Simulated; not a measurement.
# LaF6, PBE: a self-consistent calculation at fixed positions

Program: an electronic-structure code (development build), plane waves with its own PAW datasets. The system is an isolated atom, molecule or cluster in a periodic box.

## Input

Lengths are in Å, energies in eV and positions fractional. Keys for the starting density, mixing and convergence are left out.

```yaml
crystal:
  lattice:
    - [15.643352, 0.0, 0.0]
    - [0.0, 15.265166, 0.0]
    - [0.0, 0.0, 15.849154]
  atoms:
    - { symbol: La, position: [0.500136096, 0.498141568, 0.501566978] }
    - { symbol: F, position: [0.644961046, 0.422729963, 0.534375239] }
    - { symbol: F, position: [0.49517972, 0.560546606, 0.649571235] }
    - { symbol: F, position: [0.355038954, 0.57468277, 0.470320315] }
    - { symbol: F, position: [0.504524701, 0.436570691, 0.350428765] }
    - { symbol: F, position: [0.421421042, 0.363834859, 0.553419684] }
    - { symbol: F, position: [0.58099868, 0.636165141, 0.451804619] }
kpoints:
  mp_grid: { grid: [1, 1, 1], shift: [0.0, 0.0, 0.0] }
magnetization:
  spin_polarized: false
scf:
  occupations: { method: fermi_dirac }
  lower_state_search: "off"
hamiltonian:
  pseudopotentials: { kind: paw }
  xc: pbe
total_charge: 1
basis:
  ecutwfc: 420
```

## Result

- Free energy: -11083.0203 eV per cell, -1583.2886 eV per atom (its zero depends on the PAW datasets)
- Energy extrapolated to zero smearing: -11082.4844 eV per cell
- Valence electrons: 52
- k-points at the start of the run: 1
- Spin: not polarised

Electrons near each atom are the smooth valence density's integral over a sphere (radii in Å: La 1.40, F 0.96). The spheres may overlap, only waves up to 11 Å⁻¹ are summed, and the values aren't ionic charges.

| Atom | Electrons |
|---|---|
| La 1 | 7.89 |
| F 2 | 6.36 |
| F 3 | 6.38 |
| F 4 | 6.36 |
| F 5 | 6.37 |
| F 6 | 6.38 |
| F 7 | 6.37 |

Long-wave Fourier components of the smooth valence density, as its integral over the cell times exp(-iG·r), in electrons:

| h k l | d, Å | Re | Im |
|---|---|---|---|
| 0 0 1 | 15.849 | -44.5 | 0.52 |
| 1 0 0 | 15.643 | -44.1 | 0.08 |
| 0 1 0 | 15.265 | -43.8 | -0.33 |
| 1 0 1 | 11.134 | 37.2 | -0.51 |
| 1 0 -1 | 11.134 | 36.7 | 0.34 |
| 0 1 1 | 10.995 | 37.4 | -0.24 |
| 0 1 -1 | 10.995 | 36.8 | 0.65 |
| 1 1 0 | 10.925 | 37.3 | 0.31 |
| 1 -1 0 | 10.925 | 37.0 | -0.33 |
| 1 1 1 | 8.995 | -30.3 | 0.20 |
| 1 1 -1 | 8.995 | -31.9 | -0.60 |
| 1 -1 1 | 8.995 | -30.9 | 0.55 |
| 1 -1 -1 | 8.995 | -30.3 | -0.12 |
| 0 0 2 | 7.925 | 27.6 | -0.91 |

This state isn't known to be the ground state.
